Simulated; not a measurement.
# Sc3Ag3Sn3, r2SCAN: a self-consistent calculation at fixed positions

Program: an electronic-structure code (development build), plane waves with its own PAW datasets. The cell matches entry 4307156 of the Crystallography Open Database, at 1.019 times its volume per atom.

## Input

Lengths are in Å, energies in eV and positions fractional. Keys for the starting density, mixing and convergence are left out.

```yaml
crystal:
  lattice:
    - [3.562862, 6.171057, 0.0]
    - [-3.562862, 6.171057, 0.0]
    - [0.0, 0.0, 4.365789]
  atoms:
    - { symbol: Sc, position: [0.5618, 0.4382, 0.5] }
    - { symbol: Sc, position: [0.4382, 0.0, 0.5] }
    - { symbol: Sc, position: [0.0, 0.5618, 0.5] }
    - { symbol: Ag, position: [0.2434, 0.7566, 0.0] }
    - { symbol: Ag, position: [0.7566, 0.0, 0.0] }
    - { symbol: Ag, position: [0.0, 0.2434, 0.0] }
    - { symbol: Sn, position: [0.6667, 0.6666, 0.0] }
    - { symbol: Sn, position: [0.3333, 0.3334, 0.0] }
    - { symbol: Sn, position: [0.0, 0.0, 0.5] }
kpoints:
  mp_grid: { grid: [3, 3, 4], shift: [0.0, 0.0, 0.5] }
magnetization:
  spin_polarized: false
scf:
  occupations: { method: fermi_dirac }
  lower_state_search: "off"
hamiltonian:
  pseudopotentials: { kind: paw }
  xc: r2scan
basis:
  ecutwfc: 500
```

## Result

- Free energy: -47354.0026 eV per cell, -5261.5558 eV per atom (its zero depends on the PAW datasets)
- Energy extrapolated to zero smearing: -47353.9643 eV per cell
- Valence electrons: 132
- k-points at the start of the run: 8
- Spin: not polarised

Electrons near each atom are the smooth valence density's integral over a sphere (radii in Å: Sc 1.40, Ag 1.40, Sn 1.40). The spheres may overlap, only waves up to 11 Å⁻¹ are summed, and the values aren't ionic charges.

| Atom | Electrons |
|---|---|
| Sc 1 | 9.36 |
| Sc 2 | 9.36 |
| Sc 3 | 9.36 |
| Ag 4 | 18.20 |
| Ag 5 | 18.20 |
| Ag 6 | 18.20 |
| Sn 7 | 12.50 |
| Sn 8 | 12.50 |
| Sn 9 | 12.42 |

Long-wave Fourier components of the smooth valence density, as its integral over the cell times exp(-iG·r), in electrons:

| h k l | d, Å | Re | Im |
|---|---|---|---|
| 0 1 0 | 6.171 | 10.5 | 0.00 |
| 1 0 0 | 6.171 | 10.6 | 0.00 |
| 1 1 0 | 6.171 | 10.6 | 0.00 |
| 0 0 1 | 4.366 | 32.8 | 0.00 |
| 0 1 1 | 3.564 | 2.59 | 0.00 |
| 0 1 -1 | 3.564 | 2.59 | 0.00 |
| 1 0 1 | 3.564 | 2.60 | 0.00 |
| 1 0 -1 | 3.564 | 2.60 | 0.00 |
| 1 1 1 | 3.564 | 2.60 | 0.00 |
| 1 1 -1 | 3.564 | 2.60 | 0.00 |
| 1 2 0 | 3.563 | 7.16 | 16.6 |
| 1 -1 0 | 3.563 | 7.16 | 16.6 |
| 2 1 0 | 3.563 | 7.16 | -16.6 |
| 0 2 0 | 3.086 | 2.61 | 0.00 |

This state isn't known to be the ground state.
